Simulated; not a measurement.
# Ti2Si2, LDA: a self-consistent calculation at fixed positions

Program: an electronic-structure code (development build), plane waves with its own PAW datasets. The cell is a known structure type with other elements put in, at an estimated volume. It was generated, and needn't be a real material.

## Input

Lengths are in Å, energies in eV and positions fractional. Keys for the starting density, mixing and convergence are left out.

```yaml
crystal:
  lattice:
    - [3.4851195, 0.0, 0.0]
    - [1.74255975, -4.40614467, 0.0]
    - [0.0, 0.0, -3.53397074]
  atoms:
    - { symbol: Ti, position: [0.146, 0.708, 0.75], spin: 1, spin_axis: [0.297, 0.5734, 0.76355] }
    - { symbol: Ti, position: [0.854, 0.292, 0.25], spin: 1, spin_axis: [0.00831, 0.98502, 0.17221] }
    - { symbol: Si, position: [0.44, 0.12, 0.75] }
    - { symbol: Si, position: [0.56, 0.88, 0.25] }
kpoints:
  mp_grid: { grid: [6, 4, 5], shift: [0.5, 0.5, 0.0] }
magnetization:
  noncollinear: true
  spin_orbit: false
scf:
  occupations: { method: fermi_dirac }
hamiltonian:
  pseudopotentials: { kind: paw }
  xc: lda
basis:
  ecutwfc: 420
```

## Result

- Free energy: -6120.1572 eV per cell, -1530.0393 eV per atom (its zero depends on the PAW datasets)
- Energy extrapolated to zero smearing: -6120.1330 eV per cell
- Valence electrons: 32
- k-points at the start of the run: 36
- Spin: spinor wavefunctions, with every site's spin moment under 0.01 μB

Electrons near each atom are the smooth valence density's integral over a sphere (radii in Å: Ti 1.40, Si 1.40). The spheres may overlap, only waves up to 11 Å⁻¹ are summed, and the values aren't ionic charges.

| Atom | Electrons |
|---|---|
| Ti 1 | 11.25 |
| Ti 2 | 11.25 |
| Si 3 | 4.43 |
| Si 4 | 4.43 |

Long-wave Fourier components of the smooth valence density, as the integral over the cell of the density times exp(-iG·r), in electrons:

| h k l | d, Å | Re | Im |
|---|---|---|---|
| 0 1 0 | 4.406 | -1.54 | 0.00 |
| 1 0 0 | 3.241 | 6.89 | 0.00 |
| 1 1 0 | 3.241 | 6.89 | 0.00 |
| 0 1 1 | 2.757 | -12.0 | 0.00 |
| 0 1 -1 | 2.757 | 12.0 | 0.00 |
| 1 0 1 | 2.389 | 9.70 | 0.00 |
| 1 0 -1 | 2.389 | -9.70 | 0.00 |
| 1 1 1 | 2.389 | -9.70 | 0.00 |
| 1 1 -1 | 2.389 | 9.70 | 0.00 |
| 1 2 0 | 2.246 | -10.5 | 0.00 |
| 1 -1 0 | 2.246 | -10.5 | 0.00 |
| 0 2 0 | 2.203 | -9.11 | 0.00 |
| 1 2 1 | 1.896 | -3.34 | 0.00 |
| 1 2 -1 | 1.896 | 3.34 | 0.00 |

This state isn't known to be the ground state.
